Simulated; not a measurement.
# Se3In2Br2O5, PBE: a self-consistent calculation at fixed positions

Program: an electronic-structure code (development build), plane waves with its own PAW datasets. The cell is a known structure type with other elements put in, then strained and with its atoms displaced. It was generated, and needn't be a real material.

## Input

Lengths are in Å, energies in eV and positions fractional. Keys for the starting density, mixing and convergence are left out.

```yaml
crystal:
  lattice:
    - [-0.006071, 4.090931, 0.004927]
    - [4.087389, -0.006071, -0.003152]
    - [2.049935, 2.027932, -12.021261]
  atoms:
    - { symbol: Se, position: [0.492207, 0.49656, 0.001625] }
    - { symbol: Se, position: [0.341956, 0.360578, 0.313778] }
    - { symbol: Se, position: [0.662435, 0.662567, 0.676398] }
    - { symbol: In, position: [0.075924, 0.084794, 0.834632] }
    - { symbol: In, position: [0.891355, 0.909168, 0.162387] }
    - { symbol: Br, position: [0.206918, 0.211835, 0.591906] }
    - { symbol: Br, position: [0.81387, 0.815568, 0.409066] }
    - { symbol: O, position: [0.587715, 0.089521, 0.81289] }
    - { symbol: O, position: [0.087573, 0.594334, 0.813325] }
    - { symbol: O, position: [0.407721, 0.88504, 0.190921] }
    - { symbol: O, position: [0.897699, 0.409625, 0.18697] }
    - { symbol: O, position: [0.001012, 0.018333, 0.995995] }
kpoints:
  mp_grid: { grid: [5, 5, 2], shift: [0.0, 0.0, 0.5] }
magnetization:
  spin_polarized: false
scf:
  occupations: { method: fermi_dirac }
  lower_state_search: "off"
hamiltonian:
  pseudopotentials: { kind: paw }
  xc: pbe
basis:
  ecutwfc: 420
```

## Result

- Free energy: -35994.5360 eV per cell, -2999.5447 eV per atom (its zero depends on the PAW datasets)
- Energy extrapolated to zero smearing: -35994.4057 eV per cell
- Valence electrons: 118
- k-points at the start of the run: 25
- Spin: not polarised

Electrons near each atom are the smooth valence density's integral over a sphere (radii in Å: Se 1.40, In 1.40, Br 1.40, O 0.95). The spheres may overlap, only waves up to 11 Å⁻¹ are summed, and the values aren't ionic charges.

| Atom | Electrons |
|---|---|
| Se 1 | 14.40 |
| Se 2 | 14.41 |
| Se 3 | 14.39 |
| In 4 | 12.02 |
| In 5 | 11.98 |
| Br 6 | 5.95 |
| Br 7 | 5.95 |
| O 8 | 5.55 |
| O 9 | 5.55 |
| O 10 | 5.57 |
| O 11 | 5.56 |
| O 12 | 5.62 |

Long-wave Fourier components of the smooth valence density, as its integral over the cell times exp(-iG·r), in electrons:

| h k l | d, Å | Re | Im |
|---|---|---|---|
| 0 0 1 | 12.022 | 19.2 | -0.29 |
| 0 0 2 | 6.011 | -20.2 | -1.12 |
| 1 0 0 | 4.035 | -2.80 | 1.21 |
| 1 0 1 | 4.031 | -2.25 | 1.45 |
| 0 1 1 | 4.031 | -1.10 | 0.89 |
| 0 1 0 | 4.029 | -3.96 | 1.01 |
| 0 0 3 | 4.007 | 5.63 | 2.02 |
| 1 0 -1 | 3.647 | 9.78 | -1.66 |
| 0 1 2 | 3.643 | 12.6 | -0.14 |
| 1 0 2 | 3.640 | 13.2 | 1.49 |
| 0 1 -1 | 3.639 | 9.42 | -3.26 |
| 1 0 -2 | 3.120 | -20.4 | -2.10 |
| 0 1 3 | 3.117 | -20.6 | -1.88 |
| 1 0 3 | 3.112 | -19.0 | -3.00 |

This state isn't known to be the ground state.
